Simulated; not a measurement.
# O2Np2I2, a composed functional +U: a self-consistent calculation at fixed positions

Program: an electronic-structure code (development build), plane waves with its own PAW datasets. The cell matches entry 4031410 of the Crystallography Open Database, at 1.026 times its volume per atom.

## Input

Lengths are in Å, energies in eV and positions fractional. Keys for the starting density, mixing and convergence are left out.

```yaml
crystal:
  lattice:
    - [4.085302, 0.0, 0.0]
    - [0.0, 4.085302, 0.0]
    - [0.0, 0.0, 9.270841]
  atoms:
    - { symbol: O, position: [0.0, 0.0, 0.0] }
    - { symbol: O, position: [0.5, 0.5, 0.0] }
    - { symbol: Np, position: [0.0, 0.5, 0.1311] }
    - { symbol: Np, position: [0.5, 0.0, 0.8689] }
    - { symbol: I, position: [0.0, 0.5, 0.6699] }
    - { symbol: I, position: [0.5, 0.0, 0.3301] }
kpoints:
  mp_grid: { grid: [5, 5, 2], shift: [0.5, 0.5, 0.5] }
magnetization:
  spin_polarized: false
scf:
  occupations: { method: fermi_dirac }
hamiltonian:
  pseudopotentials: { kind: paw }
  xc: { exchange: { pbe: 0.63, b88: 0.37 }, correlation: pbe }
  hubbard:
    projectors: all-electron-ortho-atomic
    sites: [{ species: I, l: p, u_eff: 3.44 }]
basis:
  ecutwfc: 420
```

## Result

- Free energy: -45349.3744 eV per cell, -7558.2291 eV per atom (its zero depends on the PAW datasets)
- Energy extrapolated to zero smearing: -45348.8819 eV per cell
- Valence electrons: 76
- k-points at the start of the run: 6
- Spin: not polarised

Electrons near each atom are the smooth valence density's integral over a sphere (radii in Å: O 0.95, Np 1.40, I 1.40). The spheres may overlap, only waves up to 11 Å⁻¹ are summed, and the values aren't ionic charges.

| Atom | Electrons |
|---|---|
| O 1 | 5.68 |
| O 2 | 5.68 |
| Np 3 | 12.04 |
| Np 4 | 12.04 |
| I 5 | 15.18 |
| I 6 | 15.18 |

Eigenvalues of the Hubbard occupation matrices (for one spin):

- I 5 5p: 0.88 0.88 0.90
- I 6 5p: 0.88 0.88 0.90

Long-wave Fourier components of the smooth valence density, as the integral over the cell of the density times exp(-iG·r), in electrons:

| h k l | d, Å | Re | Im |
|---|---|---|---|
| 0 0 1 | 9.271 | 14.5 | 0.00 |
| 0 0 2 | 4.635 | -5.04 | 0.00 |
| 0 1 1 | 3.738 | 0.00 | -8.65 |
| 0 1 -1 | 3.738 | 0.00 | 8.65 |
| 1 0 1 | 3.738 | 0.00 | 8.65 |
| 1 0 -1 | 3.738 | 0.00 | -8.65 |
| 0 0 3 | 3.090 | 19.1 | 0.00 |
| 0 1 2 | 3.065 | 0.00 | 31.0 |
| 0 1 -2 | 3.065 | 0.00 | -31.0 |
| 1 0 2 | 3.065 | 0.00 | -31.0 |
| 1 0 -2 | 3.065 | 0.00 | 31.0 |
| 1 1 0 | 2.889 | -23.2 | 0.00 |
| 1 -1 0 | 2.889 | -23.2 | 0.00 |
| 1 1 1 | 2.758 | 9.58 | 0.00 |

This state isn't known to be the ground state.
